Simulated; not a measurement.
# Ca2Br2F2, a composed functional: a self-consistent calculation at fixed positions

Program: an electronic-structure code (development build), plane waves with its own PAW datasets. The cell is a known structure type with other elements put in, at an estimated volume. It was generated, and needn't be a real material.

## Input

Lengths are in Å, energies in eV and positions fractional. Keys for the starting density, mixing and convergence are left out.

```yaml
crystal:
  lattice:
    - [4.024063, 0.0, 0.0]
    - [0.0, 4.024063, 0.0]
    - [0.0, 0.0, 7.045728]
  atoms:
    - { symbol: Ca, position: [0.25, 0.25, 0.1962] }
    - { symbol: Ca, position: [0.75, 0.75, 0.8038] }
    - { symbol: Br, position: [0.25, 0.25, 0.6432] }
    - { symbol: Br, position: [0.75, 0.75, 0.3568] }
    - { symbol: F, position: [0.75, 0.25, 0.0] }
    - { symbol: F, position: [0.25, 0.75, 0.0] }
kpoints:
  mp_grid: { grid: [5, 5, 3], shift: [0.5, 0.5, 0.0] }
magnetization:
  spin_polarized: false
scf:
  occupations: { method: gaussian, width: 0.0751 }
  lower_state_search: "off"
hamiltonian:
  pseudopotentials: { kind: paw }
  xc:
    exchange: { pbe: { weight: 1.0, kappa: 1.168, mu: 0.1087 } }
    correlation: pbe
basis:
  ecutwfc: 420
```

## Result

- Free energy: -10625.6864 eV per cell, -1770.9477 eV per atom (its zero depends on the PAW datasets)
- Energy extrapolated to zero smearing: -10625.6864 eV per cell
- Valence electrons: 48
- k-points at the start of the run: 12
- Spin: not polarised

Electrons near each atom are the smooth valence density's integral over a sphere (radii in Å: Ca 1.40, Br 1.40, F 0.96). The spheres may overlap, only waves up to 11 Å⁻¹ are summed, and the values aren't ionic charges.

| Atom | Electrons |
|---|---|
| Ca 1 | 8.37 |
| Ca 2 | 8.37 |
| Br 3 | 6.13 |
| Br 4 | 6.13 |
| F 5 | 6.69 |
| F 6 | 6.69 |

Long-wave Fourier components of the smooth valence density, as its integral over the cell times exp(-iG·r), in electrons:

| h k l | d, Å | Re | Im |
|---|---|---|---|
| 0 0 1 | 7.046 | 11.8 | 0.00 |
| 0 0 2 | 3.523 | 0.35 | 0.00 |
| 0 1 1 | 3.494 | -6.03 | 0.00 |
| 0 1 -1 | 3.494 | 6.03 | 0.00 |
| 1 0 1 | 3.494 | -6.03 | 0.00 |
| 1 0 -1 | 3.494 | 6.03 | 0.00 |
| 1 1 0 | 2.845 | -5.15 | 0.00 |
| 1 -1 0 | 2.845 | 5.15 | 0.00 |
| 0 1 2 | 2.651 | -10.6 | 0.00 |
| 0 1 -2 | 2.651 | 10.6 | 0.00 |
| 1 0 2 | 2.651 | -10.6 | 0.00 |
| 1 0 -2 | 2.651 | 10.6 | 0.00 |
| 1 1 1 | 2.638 | 9.59 | 0.00 |
| 1 1 -1 | 2.638 | 9.59 | 0.00 |

This state isn't known to be the ground state.
